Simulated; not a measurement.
# Te2V2O6, a composed functional: a self-consistent calculation at fixed positions

Program: an electronic-structure code (development build), plane waves with its own PAW datasets. The cell is a known structure type with other elements put in, at an estimated volume. It was generated, and needn't be a real material.

## Input

Lengths are in Å, energies in eV and positions fractional. Keys for the starting density, mixing and convergence are left out.

```yaml
crystal:
  lattice:
    - [3.97935634, 0.0, 0.0]
    - [0.0, 6.56710429, 0.0]
    - [-0.69786115, 0.0, 6.20881572]
  atoms:
    - { symbol: Te, position: [0.56076, 0.25, 0.32661] }
    - { symbol: Te, position: [0.43924, 0.75, 0.67339] }
    - { symbol: V, position: [0.0, 0.0, 0.0] }
    - { symbol: V, position: [0.0, 0.5, 0.0] }
    - { symbol: O, position: [0.2979, 0.0407, 0.2873] }
    - { symbol: O, position: [0.7021, 0.5407, 0.7127] }
    - { symbol: O, position: [0.7021, 0.9593, 0.7127] }
    - { symbol: O, position: [0.2979, 0.4593, 0.2873] }
    - { symbol: O, position: [0.7088, 0.25, 0.0602] }
    - { symbol: O, position: [0.2912, 0.75, 0.9398] }
kpoints:
  mp_grid: { grid: [5, 3, 3], shift: [0.5, 0.0, 0.0] }
magnetization:
  spin_polarized: false
scf:
  occupations: { method: fermi_dirac }
  lower_state_search: "off"
hamiltonian:
  pseudopotentials: { kind: paw }
  xc: { exchange: r2scan, correlation: pbe }
basis:
  ecutwfc: 500
```

## Result

- Free energy: -23226.8843 eV per cell, -2322.6884 eV per atom (its zero depends on the PAW datasets)
- Energy extrapolated to zero smearing: -23226.7718 eV per cell
- Valence electrons: 94
- k-points at the start of the run: 16
- Spin: not polarised

Electrons near each atom are the smooth valence density's integral over a sphere (radii in Å: Te 1.40, V 1.40, O 0.95). The spheres may overlap, only waves up to 11 Å⁻¹ are summed, and the values aren't ionic charges.

| Atom | Electrons |
|---|---|
| Te 1 | 15.64 |
| Te 2 | 15.64 |
| V 3 | 12.13 |
| V 4 | 12.13 |
| O 5 | 5.92 |
| O 6 | 5.92 |
| O 7 | 5.92 |
| O 8 | 5.92 |
| O 9 | 5.88 |
| O 10 | 5.88 |

Long-wave Fourier components of the smooth valence density, as its integral over the cell times exp(-iG·r), in electrons:

| h k l | d, Å | Re | Im |
|---|---|---|---|
| 0 0 1 | 6.209 | 15.3 | 0.00 |
| 0 1 1 | 4.512 | -30.3 | 0.00 |
| 0 1 -1 | 4.512 | 30.3 | 0.00 |
| 1 0 0 | 3.954 | -9.96 | 0.00 |
| 1 0 -1 | 3.518 | 33.9 | 0.00 |
| 1 1 0 | 3.388 | 12.3 | 0.00 |
| 1 -1 0 | 3.388 | -12.3 | 0.00 |
| 0 2 0 | 3.284 | 4.83 | 0.00 |
| 1 0 1 | 3.178 | 17.0 | 0.00 |
| 0 0 2 | 3.104 | -3.58 | 0.00 |
| 1 1 -1 | 3.101 | -11.9 | 0.00 |
| 1 -1 -1 | 3.101 | 11.9 | 0.00 |
| 0 2 1 | 2.903 | 12.7 | 0.00 |
| 0 2 -1 | 2.903 | 12.7 | 0.00 |

This state isn't known to be the ground state.
